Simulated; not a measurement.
# CsIO3, PBE: a self-consistent calculation at fixed positions

Program: an electronic-structure code (development build), plane waves with its own PAW datasets. The cell is disordered. It was generated, and needn't be a real material.

## Input

Lengths are in Å, energies in eV and positions fractional. Keys for the starting density, mixing and convergence are left out.

```yaml
crystal:
  lattice:
    - [4.468272, -0.570276, -0.096092]
    - [0.964406, 4.565717, -0.539338]
    - [-0.693709, 0.707744, 5.038183]
  atoms:
    - { symbol: Cs, position: [0.932622, 0.187204, 0.946005] }
    - { symbol: I, position: [0.183082, 0.66805, 0.427101] }
    - { symbol: O, position: [0.683015, 0.707452, 0.621563] }
    - { symbol: O, position: [0.362489, 0.10609, 0.561987] }
    - { symbol: O, position: [0.641626, 0.392064, 0.401945] }
kpoints:
  mp_grid: { grid: [4, 4, 4], shift: [0.0, 0.5, 0.5] }
magnetization:
  spin_polarized: false
scf:
  occupations: { method: fermi_dirac }
  lower_state_search: "off"
hamiltonian:
  pseudopotentials: { kind: paw }
  xc: pbe
basis:
  ecutwfc: 420
```

## Result

- Free energy: -14877.1878 eV per cell, -2975.4376 eV per atom (its zero depends on the PAW datasets)
- Energy extrapolated to zero smearing: -14877.1558 eV per cell
- Valence electrons: 44
- k-points at the start of the run: 32
- Spin: not polarised

Electrons near each atom are the smooth valence density's integral over a sphere (radii in Å: Cs 1.40, I 1.40, O 0.95). The spheres may overlap, only waves up to 11 Å⁻¹ are summed, and the values aren't ionic charges.

| Atom | Electrons |
|---|---|
| Cs 1 | 6.73 |
| I 2 | 14.83 |
| O 3 | 5.35 |
| O 4 | 5.35 |
| O 5 | 5.33 |

Long-wave Fourier components of the smooth valence density, as the integral over the cell of the density times exp(-iG·r), in electrons:

| h k l | d, Å | Re | Im |
|---|---|---|---|
| 0 0 1 | 5.058 | -20.1 | -1.34 |
| 0 1 0 | 4.681 | -5.68 | 4.82 |
| 1 0 0 | 4.423 | 1.26 | -4.79 |
| 1 0 -1 | 3.656 | 10.9 | 9.90 |
| 0 1 1 | 3.449 | 8.35 | -4.50 |
| 0 1 -1 | 3.422 | 4.93 | -15.5 |
| 1 1 0 | 3.357 | 5.46 | 1.40 |
| 1 -1 0 | 3.089 | -6.10 | -4.12 |
| 1 0 1 | 3.077 | 1.15 | 5.36 |
| 1 1 -1 | 2.974 | -6.11 | 2.72 |
| 1 -1 -1 | 2.797 | 7.30 | 1.41 |
| 1 1 1 | 2.649 | 4.76 | -12.5 |
| 0 0 2 | 2.529 | 10.6 | 4.96 |
| 1 -1 1 | 2.500 | 3.56 | 13.3 |

This state isn't known to be the ground state.
